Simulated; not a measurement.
# As2Mn2Rb2, PBE: a self-consistent calculation at fixed positions

Program: an electronic-structure code (development build), plane waves with its own PAW datasets. The cell is strained, with displaced atoms. It was generated, and needn't be a real material.

## Input

Lengths are in Å, energies in eV and positions fractional. Keys for the starting density, mixing and convergence are left out.

```yaml
crystal:
  lattice:
    - [4.525979, 0.001962, 0.140988]
    - [0.001962, 4.405854, -0.191893]
    - [0.258392, -0.351688, 7.730829]
  atoms:
    - { symbol: As, position: [0.966347, 0.484417, 0.195482] }
    - { symbol: As, position: [0.511453, 0.04181, 0.808085] }
    - { symbol: Mn, position: [0.983834, 0.999293, 0.97586] }
    - { symbol: Mn, position: [0.491121, 0.466751, 0.994402] }
    - { symbol: Rb, position: [0.006219, 0.513658, 0.640564] }
    - { symbol: Rb, position: [0.485321, 0.962042, 0.349992] }
kpoints:
  mp_grid: { grid: [4, 4, 3], shift: [0.0, 0.0, 0.0] }
magnetization:
  spin_polarized: false
scf:
  occupations: { method: fermi_dirac, width: 0.0886 }
  lower_state_search: "off"
hamiltonian:
  pseudopotentials: { kind: paw }
  xc: pbe
basis:
  ecutwfc: 420
```

## Result

- Free energy: -24042.7122 eV per cell, -4007.1187 eV per atom (its zero depends on the PAW datasets)
- Energy extrapolated to zero smearing: -24042.5747 eV per cell
- Valence electrons: 78
- k-points at the start of the run: 26
- Spin: not polarised

Electrons near each atom are the smooth valence density's integral over a sphere (radii in Å: As 1.40, Mn 1.40, Rb 1.40). The spheres may overlap, only waves up to 11 Å⁻¹ are summed, and the values aren't ionic charges.

| Atom | Electrons |
|---|---|
| As 1 | 13.98 |
| As 2 | 14.18 |
| Mn 3 | 14.14 |
| Mn 4 | 14.27 |
| Rb 5 | 7.51 |
| Rb 6 | 7.51 |

Long-wave Fourier components of the smooth valence density, as its integral over the cell times exp(-iG·r), in electrons:

| h k l | d, Å | Re | Im |
|---|---|---|---|
| 0 0 1 | 7.696 | 28.4 | 2.22 |
| 1 0 0 | 4.519 | -0.27 | 3.29 |
| 0 1 0 | 4.393 | -0.24 | -5.02 |
| 1 0 1 | 4.012 | 0.36 | -9.63 |
| 0 1 -1 | 3.970 | -1.95 | -19.5 |
| 0 0 2 | 3.848 | 2.49 | 4.59 |
| 1 0 -1 | 3.791 | -1.87 | 13.7 |
| 0 1 1 | 3.677 | 3.00 | 9.32 |
| 1 1 0 | 3.158 | -7.44 | 3.33 |
| 1 -1 0 | 3.141 | -8.16 | -3.34 |
| 0 1 -2 | 3.031 | -0.85 | -23.0 |
| 1 0 2 | 3.028 | 0.64 | -20.3 |
| 1 -1 1 | 3.026 | 20.1 | 0.33 |
| 1 1 -1 | 2.941 | 26.0 | 2.36 |

This state isn't known to be the ground state.
